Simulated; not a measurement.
# SnI4, PBE: a self-consistent calculation at fixed positions

Program: an electronic-structure code (development build), plane waves with its own PAW datasets. The cell is strained, with displaced atoms. It was generated, and needn't be a real material.

## Input

Lengths are in Å, energies in eV and positions fractional. Keys for the starting density, mixing and convergence are left out.

```yaml
crystal:
  lattice:
    - [5.87213, 0.017796, 0.012729]
    - [0.017796, 5.895957, 0.014381]
    - [0.012729, 0.014381, 5.853793]
  atoms:
    - { symbol: Sn, position: [0.966223, 0.977917, 0.995167] }
    - { symbol: I, position: [0.256834, 0.245174, 0.226399] }
    - { symbol: I, position: [0.756633, 0.772263, 0.258347] }
    - { symbol: I, position: [0.266054, 0.757718, 0.742614] }
    - { symbol: I, position: [0.770576, 0.255949, 0.735204] }
kpoints:
  mp_grid: { grid: [3, 3, 3], shift: [0.0, 0.5, 0.5] }
magnetization:
  spin_polarized: false
scf:
  occupations: { method: cold, width: 0.0415 }
  lower_state_search: "off"
hamiltonian:
  pseudopotentials: { kind: paw }
  xc: pbe
basis:
  ecutwfc: 420
```

## Result

- Free energy: -36075.7622 eV per cell, -7215.1524 eV per atom (its zero depends on the PAW datasets)
- Energy extrapolated to zero smearing: -36075.7622 eV per cell
- Valence electrons: 82
- k-points at the start of the run: 14
- Spin: not polarised

Electrons near each atom are the smooth valence density's integral over a sphere (radii in Å: Sn 1.40, I 1.40). The spheres may overlap, only waves up to 11 Å⁻¹ are summed, and the values aren't ionic charges.

| Atom | Electrons |
|---|---|
| Sn 1 | 12.63 |
| I 2 | 15.12 |
| I 3 | 15.29 |
| I 4 | 15.13 |
| I 5 | 15.17 |

Long-wave Fourier components of the smooth valence density, as its integral over the cell times exp(-iG·r), in electrons:

| h k l | d, Å | Re | Im |
|---|---|---|---|
| 0 1 0 | 5.896 | 14.3 | 1.34 |
| 1 0 0 | 5.872 | 11.9 | 2.20 |
| 0 0 1 | 5.854 | 11.1 | 0.47 |
| 1 1 0 | 4.173 | 9.21 | 1.97 |
| 0 1 1 | 4.164 | 9.71 | -2.23 |
| 1 0 1 | 4.155 | 9.59 | -0.31 |
| 1 -1 0 | 4.148 | 9.82 | 2.88 |
| 0 1 -1 | 4.144 | 9.82 | 1.18 |
| 1 0 -1 | 4.137 | 9.27 | -1.58 |
| 1 1 1 | 3.409 | 11.3 | 47.6 |
| 1 1 -1 | 3.388 | 0.24 | -41.0 |
| 1 -1 -1 | 3.385 | 12.9 | 44.3 |
| 1 -1 1 | 3.384 | 10.2 | -43.6 |
| 0 2 0 | 2.948 | -31.6 | 6.03 |

This state isn't known to be the ground state.
